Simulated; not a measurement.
# COH2, a composed functional: a self-consistent calculation at fixed positions

Program: an electronic-structure code (development build), plane waves with its own PAW datasets. The system is an isolated atom, molecule or cluster in a periodic box.

## Input

Lengths are in Å, energies in eV and positions fractional. Keys for the starting density, mixing and convergence are left out.

```yaml
crystal:
  lattice:
    - [8.933671, 0.0, 0.0]
    - [0.0, 9.27901, 0.0]
    - [0.0, 0.0, 8.044476]
  atoms:
    - { symbol: C, position: [0.519933067, 0.490804146, 0.500729693] }
    - { symbol: O, position: [0.590639937, 0.605875208, 0.504334916] }
    - { symbol: H, position: [0.409360063, 0.487675118, 0.545391402] }
    - { symbol: H, position: [0.568982422, 0.394124792, 0.454608598] }
kpoints:
  mp_grid: { grid: [1, 1, 1], shift: [0, 0, 0] }
magnetization:
  spin_polarized: false
scf:
  occupations: { method: fixed }
hamiltonian:
  pseudopotentials: { kind: paw }
  xc: { preset: r2scan0, exx: 0.29 }
basis:
  ecutwfc: 500
```

## Result

- Free energy: -849.8906 eV per cell, -212.4727 eV per atom (its zero depends on the PAW datasets)
- Valence electrons: 12
- k-points at the start of the run: 1
- Spin: not polarised

Electrons near each atom are the smooth valence density's integral over a sphere (radii in Å: C 1.06, O 0.95, H 0.66). The spheres may overlap, only waves up to 11 Å⁻¹ are summed, and the values aren't ionic charges.

| Atom | Electrons |
|---|---|
| C 1 | 4.98 |
| O 2 | 5.89 |
| H 3 | 0.94 |
| H 4 | 0.92 |

Long-wave Fourier components of the smooth valence density, as its integral over the cell times exp(-iG·r), in electrons:

| h k l | d, Å | Re | Im |
|---|---|---|---|
| 0 1 0 | 9.279 | -9.94 | 2.96 |
| 1 0 0 | 8.934 | -10.2 | 3.62 |
| 0 0 1 | 8.044 | -11.2 | 0.18 |
| 1 1 0 | 6.436 | 6.74 | -5.04 |
| 1 -1 0 | 6.436 | 10.3 | -0.41 |
| 0 1 1 | 6.078 | 9.07 | -3.01 |
| 0 1 -1 | 6.078 | 9.53 | -2.65 |
| 1 0 1 | 5.978 | 9.69 | -3.57 |
| 1 0 -1 | 5.978 | 9.40 | -3.29 |
| 1 1 1 | 5.025 | -6.22 | 4.84 |
| 1 1 -1 | 5.025 | -6.34 | 4.77 |
| 1 -1 1 | 5.025 | -9.97 | 0.62 |
| 1 -1 -1 | 5.025 | -9.28 | 0.11 |
| 0 2 0 | 4.639 | 5.20 | -4.01 |

This state isn't known to be the ground state.
